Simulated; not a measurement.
# La4V4O12, PBE +U: a self-consistent calculation at fixed positions

Program: an electronic-structure code (development build), plane waves with its own PAW datasets. The cell is a known structure type with other elements put in, at an estimated volume. It was generated, and needn't be a real material.

## Input

Lengths are in Å, energies in eV and positions fractional. Keys for the starting density, mixing and convergence are left out.

```yaml
crystal:
  lattice:
    - [2.65960741, 1.53552373, 4.32894052]
    - [-5.31921482, 3.07104745, 8.65788103]
    - [0.0, -3.07104845, 4.32894052]
  atoms:
    - { symbol: La, position: [0.25, 0.125, 0.25] }
    - { symbol: La, position: [0.25, 0.625, 0.25] }
    - { symbol: La, position: [0.75, 0.375, 0.75] }
    - { symbol: La, position: [0.75, 0.875, 0.75] }
    - { symbol: V, position: [0.0, 0.0, 0.0] }
    - { symbol: V, position: [0.0, 0.5, 0.0] }
    - { symbol: V, position: [0.5, 0.25, 0.5] }
    - { symbol: V, position: [0.5, 0.75, 0.5] }
    - { symbol: O, position: [0.7781, 0.36095, 0.25] }
    - { symbol: O, position: [0.7781, 0.86095, 0.25] }
    - { symbol: O, position: [0.25, 0.38905, 0.7219] }
    - { symbol: O, position: [0.25, 0.88905, 0.7219] }
    - { symbol: O, position: [0.7219, 0.125, 0.7781] }
    - { symbol: O, position: [0.7219, 0.625, 0.7781] }
    - { symbol: O, position: [0.2219, 0.13905, 0.75] }
    - { symbol: O, position: [0.2219, 0.63905, 0.75] }
    - { symbol: O, position: [0.75, 0.11095, 0.2781] }
    - { symbol: O, position: [0.75, 0.61095, 0.2781] }
    - { symbol: O, position: [0.2781, 0.375, 0.2219] }
    - { symbol: O, position: [0.2781, 0.875, 0.2219] }
kpoints:
  mp_grid: { grid: [4, 2, 4], shift: [0.5, 0.5, 0.5] }
magnetization:
  spin_polarized: true
scf:
  occupations: { method: fermi_dirac }
hamiltonian:
  pseudopotentials: { kind: paw }
  xc: pbe
  hubbard:
    projectors: all-electron-ortho-atomic
    sites: [{ species: V, l: d, u_eff: 1.1 }]
basis:
  ecutwfc: 420
```

## Result

- Free energy: -43481.0483 eV per cell, -2174.0524 eV per atom (its zero depends on the PAW datasets)
- Energy extrapolated to zero smearing: -43480.8648 eV per cell
- Valence electrons: 168
- k-points at the start of the run: 16 (the crystal's symmetry wasn't imposed)
- Spin: collinear
- Total spin moment of the cell: about 0.0 μB

Electrons near each atom are the smooth valence density's integral over a sphere (radii in Å: La 1.40, V 1.40, O 0.95). The spheres may overlap, only waves up to 11 Å⁻¹ are summed, and the values aren't ionic charges. The spin moments are the program's own, from other spheres that don't overlap.

| Atom | Electrons | Spin moment, μB |
|---|---|---|
| La 1 | 8.28 | 0.00 |
| La 2 | 8.28 | 0.00 |
| La 3 | 8.28 | 0.00 |
| La 4 | 8.28 | 0.00 |
| V 5 | 14.14 | -1.07 |
| V 6 | 14.14 | -1.07 |
| V 7 | 14.14 | 1.07 |
| V 8 | 14.14 | 1.07 |
| O 9 | 5.83 | 0.00 |
| O 10 | 5.83 | 0.00 |
| O 11 | 5.83 | 0.00 |
| O 12 | 5.83 | 0.00 |
| O 13 | 5.83 | 0.00 |
| O 14 | 5.83 | 0.00 |
| O 15 | 5.83 | 0.00 |
| O 16 | 5.83 | 0.00 |
| O 17 | 5.83 | 0.00 |
| O 18 | 5.83 | 0.00 |
| O 19 | 5.83 | 0.00 |
| O 20 | 5.83 | 0.00 |

Long-wave Fourier components of the smooth valence density, as the integral over the cell of the density times exp(-iG·r), in electrons:

| h k l | d, Å | Re | Im |
|---|---|---|---|
| 1 0 1 | 3.757 | 35.4 | 0.00 |
| 0 2 1 | 3.757 | 35.4 | 0.00 |
| 1 2 0 | 3.757 | 35.4 | 0.00 |
| 1 -2 0 | 2.660 | 26.2 | 0.00 |
| 1 0 -1 | 2.660 | 26.2 | 0.00 |
| 0 2 -1 | 2.660 | 26.2 | 0.00 |
| 2 2 1 | 2.654 | 27.1 | 0.00 |
| 1 4 1 | 2.654 | 27.1 | 0.00 |
| 1 2 2 | 2.654 | 27.1 | 0.00 |
| 2 0 1 | 2.266 | 10.0 | 0.00 |
| 0 4 1 | 2.266 | -10.0 | 0.00 |
| 0 2 2 | 2.266 | 10.0 | 0.00 |
| 1 0 2 | 2.266 | -10.0 | 0.00 |
| 2 2 0 | 2.266 | -10.0 | 0.00 |

This state isn't known to be the ground state.
